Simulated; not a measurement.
# P8Pb8, PBE: a self-consistent calculation at fixed positions

Program: an electronic-structure code (development build), plane waves with its own PAW datasets. The cell is a slab in vacuum. It was generated, and needn't be a real material.

## Input

Lengths are in Å, energies in eV and positions fractional. Keys for the starting density, mixing and convergence are left out.

```yaml
crystal:
  lattice:
    - [7.178851, 0.0, 0.0]
    - [-1.160153, 12.826634, 0.0]
    - [0.0, 0.0, 23.71496417]
  atoms:
    - { symbol: P, position: [0.846363, 0.417003, 0.64157652] }
    - { symbol: P, position: [0.618296, 0.080673, 0.47446262] }
    - { symbol: P, position: [0.134215, 0.590618, 0.45282032] }
    - { symbol: P, position: [0.345129, 0.896756, 0.61437597] }
    - { symbol: Pb, position: [0.778197, 0.367386, 0.48769144] }
    - { symbol: Pb, position: [0.730414, 0.14327, 0.64027006] }
    - { symbol: Pb, position: [0.231934, 0.628252, 0.61168812] }
    - { symbol: Pb, position: [0.248381, 0.853079, 0.45694217] }
    - { symbol: Pb, position: [0.374535, 0.356249, 0.35842348] }
    - { symbol: Pb, position: [0.180291, 0.137178, 0.50941904] }
    - { symbol: Pb, position: [0.629157, 0.64211, 0.4355916] }
    - { symbol: Pb, position: [0.810018, 0.852872, 0.58703514] }
    - { symbol: P, position: [0.745983, 0.601072, 0.58075392] }
    - { symbol: P, position: [0.737299, 0.900874, 0.44125267] }
    - { symbol: P, position: [0.296988, 0.420139, 0.5076112] }
    - { symbol: P, position: [0.238036, 0.100843, 0.36890865] }
kpoints:
  mp_grid: { grid: [3, 2, 1], shift: [0.5, 0.5, 0.0] }
magnetization:
  spin_polarized: false
scf:
  occupations: { method: fermi_dirac, width: 0.0713 }
  lower_state_search: "off"
hamiltonian:
  pseudopotentials: { kind: paw }
  xc: pbe
efield:
  axis: 3
  dipole_correction: true
basis:
  ecutwfc: 420
```

## Result

- Free energy: -101275.0408 eV per cell, -6329.6901 eV per atom (its zero depends on the PAW datasets)
- Energy extrapolated to zero smearing: -101274.9065 eV per cell
- Valence electrons: 152
- k-points at the start of the run: 3
- Spin: not polarised

Electrons near each atom are the smooth valence density's integral over a sphere (radii in Å: P 1.39, Pb 1.40). The spheres may overlap, only waves up to 11 Å⁻¹ are summed, and the values aren't ionic charges.

| Atom | Electrons |
|---|---|
| P 1 | 3.80 |
| P 2 | 3.84 |
| P 3 | 3.86 |
| P 4 | 3.84 |
| Pb 5 | 11.72 |
| Pb 6 | 11.75 |
| Pb 7 | 11.70 |
| Pb 8 | 11.73 |
| Pb 9 | 11.76 |
| Pb 10 | 11.74 |
| Pb 11 | 11.74 |
| Pb 12 | 11.74 |
| P 13 | 3.85 |
| P 14 | 3.90 |
| P 15 | 3.83 |
| P 16 | 3.81 |

Long-wave Fourier components of the smooth valence density, as its integral over the cell times exp(-iG·r), in electrons:

| h k l | d, Å | Re | Im |
|---|---|---|---|
| 0 0 1 | 23.715 | -127 | 8.73 |
| 0 1 0 | 12.827 | -2.12 | 1.64 |
| 0 0 2 | 11.857 | 68.3 | -9.76 |
| 0 1 1 | 11.282 | -5.99 | 1.97 |
| 0 1 -1 | 11.282 | 8.06 | -11.3 |
| 0 1 2 | 8.707 | 10.2 | 0.20 |
| 0 1 -2 | 8.707 | -7.46 | 17.7 |
| 0 0 3 | 7.905 | -11.5 | 0.72 |
| 1 0 0 | 7.150 | -6.83 | 0.01 |
| 1 0 1 | 6.845 | -12.5 | 11.6 |
| 1 0 -1 | 6.845 | 20.2 | -11.6 |
| 0 1 3 | 6.730 | -6.88 | 0.28 |
| 0 1 -3 | 6.730 | 0.21 | -10.5 |
| 1 -1 0 | 6.499 | 2.18 | -1.62 |

This state isn't known to be the ground state.
